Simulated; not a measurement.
# P2K6, r2SCAN: a self-consistent calculation at fixed positions

Program: an electronic-structure code (development build), plane waves with its own PAW datasets. The cell is strained, with displaced atoms. It was generated, and needn't be a real material.

## Input

Lengths are in Å, energies in eV and positions fractional. Keys for the starting density, mixing and convergence are left out.

```yaml
crystal:
  lattice:
    - [3.084185, 5.121024, 0.034409]
    - [-2.813975, 4.965019, 0.096448]
    - [-0.109557, 0.133418, 10.291529]
  atoms:
    - { symbol: P, position: [0.328779, 0.346685, 0.240106] }
    - { symbol: P, position: [0.66429, 0.661339, 0.754185] }
    - { symbol: K, position: [0.341703, 0.345327, 0.580733] }
    - { symbol: K, position: [0.652016, 0.65235, 0.076903] }
    - { symbol: K, position: [0.33802, 0.344407, 0.920944] }
    - { symbol: K, position: [0.654074, 0.661746, 0.418563] }
    - { symbol: K, position: [0.986771, 0.987338, 0.25384] }
    - { symbol: K, position: [0.998878, 0.013595, 0.745582] }
kpoints:
  mp_grid: { grid: [4, 4, 2], shift: [0.5, 0.0, 0.5] }
magnetization:
  spin_polarized: false
scf:
  occupations: { method: fermi_dirac }
  lower_state_search: "off"
hamiltonian:
  pseudopotentials: { kind: paw }
  xc: r2scan
total_charge: -1
basis:
  ecutwfc: 500
```

## Result

- Free energy: -10771.2039 eV per cell, -1346.4005 eV per atom (its zero depends on the PAW datasets)
- Energy extrapolated to zero smearing: -10771.1417 eV per cell
- Valence electrons: 65
- k-points at the start of the run: 16
- Spin: not polarised

Electrons near each atom are the smooth valence density's integral over a sphere (radii in Å: P 1.39, K 1.40). The spheres may overlap, only waves up to 11 Å⁻¹ are summed, and the values aren't ionic charges.

| Atom | Electrons |
|---|---|
| P 1 | 4.23 |
| P 2 | 4.23 |
| K 3 | 7.84 |
| K 4 | 7.85 |
| K 5 | 7.85 |
| K 6 | 7.84 |
| K 7 | 7.87 |
| K 8 | 7.87 |

Long-wave Fourier components of the smooth valence density, as its integral over the cell times exp(-iG·r), in electrons:

| h k l | d, Å | Re | Im |
|---|---|---|---|
| 0 0 1 | 10.287 | 0.13 | 0.07 |
| 1 0 0 | 5.208 | -5.41 | 0.20 |
| 0 0 2 | 5.144 | -6.71 | -0.20 |
| 1 1 0 | 5.036 | -0.35 | 0.43 |
| 0 1 0 | 4.970 | -5.76 | 0.15 |
| 1 0 -1 | 4.657 | -5.41 | -0.29 |
| 1 0 1 | 4.636 | 4.27 | -0.11 |
| 1 1 1 | 4.572 | -4.10 | -0.34 |
| 0 1 1 | 4.532 | 4.78 | -0.21 |
| 1 1 -1 | 4.476 | 3.45 | -0.01 |
| 0 1 -1 | 4.420 | -6.59 | -0.29 |
| 1 0 -2 | 3.670 | -15.5 | -0.69 |
| 1 0 2 | 3.649 | -16.6 | -0.45 |
| 1 1 2 | 3.648 | -13.6 | -1.10 |

This state isn't known to be the ground state.
